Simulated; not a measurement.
# As4B2Rb5Re, a composed functional: a self-consistent calculation at fixed positions

Program: an electronic-structure code (development build), plane waves with its own PAW datasets. The cell is a crystal's, with a point defect. It was generated, and needn't be a real material.

## Input

Lengths are in Å, energies in eV and positions fractional. Keys for the starting density, mixing and convergence are left out.

```yaml
crystal:
  lattice:
    - [4.753887, 4.600007, 0.003771]
    - [4.763215, -4.60966, 0.002453]
    - [3.373888, -0.004685, -8.726086]
  atoms:
    - { symbol: As, position: [0.085718, 0.679269, 0.621551] }
    - { symbol: As, position: [0.32681, 0.908086, 0.850914] }
    - { symbol: As, position: [0.926432, 0.33687, 0.35853] }
    - { symbol: As, position: [0.636875, 0.089841, 0.149435] }
    - { symbol: B, position: [0.210786, 0.78296, 0.733809] }
    - { symbol: B, position: [0.756201, 0.199097, 0.25463] }
    - { symbol: Rb, position: [0.168557, 0.826684, 0.225745] }
    - { symbol: Rb, position: [0.844755, 0.158257, 0.753622] }
    - { symbol: Rb, position: [0.346419, 0.242047, 0.50921] }
    - { symbol: Rb, position: [0.76041, 0.666125, 0.989464] }
    - { symbol: Rb, position: [0.646492, 0.767949, 0.472063] }
    - { symbol: Re, position: [0.250307, 0.327097, 0.024689] }
kpoints:
  mp_grid: { grid: [3, 3, 2], shift: [0.5, 0.5, 0.5] }
magnetization:
  spin_polarized: false
scf:
  occupations: { method: fermi_dirac, width: 0.014 }
  lower_state_search: "off"
hamiltonian:
  pseudopotentials: { kind: paw }
  xc: { exchange: { rpbe: 0.71, pbe: 0.29 }, correlation: lyp }
basis:
  ecutwfc: 420
```

## Result

- Free energy: -46971.5677 eV per cell, -3914.2973 eV per atom (its zero depends on the PAW datasets)
- Energy extrapolated to zero smearing: -46971.5643 eV per cell
- Valence electrons: 126
- k-points at the start of the run: 9
- Spin: not polarised

Electrons near each atom are the smooth valence density's integral over a sphere (radii in Å: As 1.40, B 1.15, Rb 1.40, Re 1.40). The spheres may overlap, only waves up to 11 Å⁻¹ are summed, and the values aren't ionic charges.

| Atom | Electrons |
|---|---|
| As 1 | 14.41 |
| As 2 | 14.24 |
| As 3 | 14.06 |
| As 4 | 14.45 |
| B 5 | 3.18 |
| B 6 | 3.10 |
| Rb 7 | 7.49 |
| Rb 8 | 7.47 |
| Rb 9 | 7.48 |
| Rb 10 | 7.47 |
| Rb 11 | 7.49 |
| Re 12 | 13.03 |

Long-wave Fourier components of the smooth valence density, as its integral over the cell times exp(-iG·r), in electrons:

| h k l | d, Å | Re | Im |
|---|---|---|---|
| 0 0 1 | 8.728 | 4.55 | -3.69 |
| 0 1 0 | 6.398 | 10.2 | -3.98 |
| 1 0 0 | 6.386 | 9.07 | -8.97 |
| 0 1 1 | 5.949 | -10.5 | -3.52 |
| 1 0 1 | 5.938 | 3.41 | -3.48 |
| 1 1 1 | 4.699 | -1.94 | 7.22 |
| 0 1 -1 | 4.620 | 32.9 | -7.41 |
| 1 0 -1 | 4.616 | -33.5 | -7.36 |
| 1 -1 0 | 4.605 | -29.2 | -0.10 |
| 1 1 0 | 4.439 | -9.90 | 3.30 |
| 0 0 2 | 4.364 | 2.87 | -3.37 |
| 0 1 2 | 4.140 | -13.8 | -2.25 |
| 1 0 2 | 4.136 | -11.3 | -5.17 |
| 1 -1 -1 | 4.073 | -4.56 | -0.96 |

This state isn't known to be the ground state.
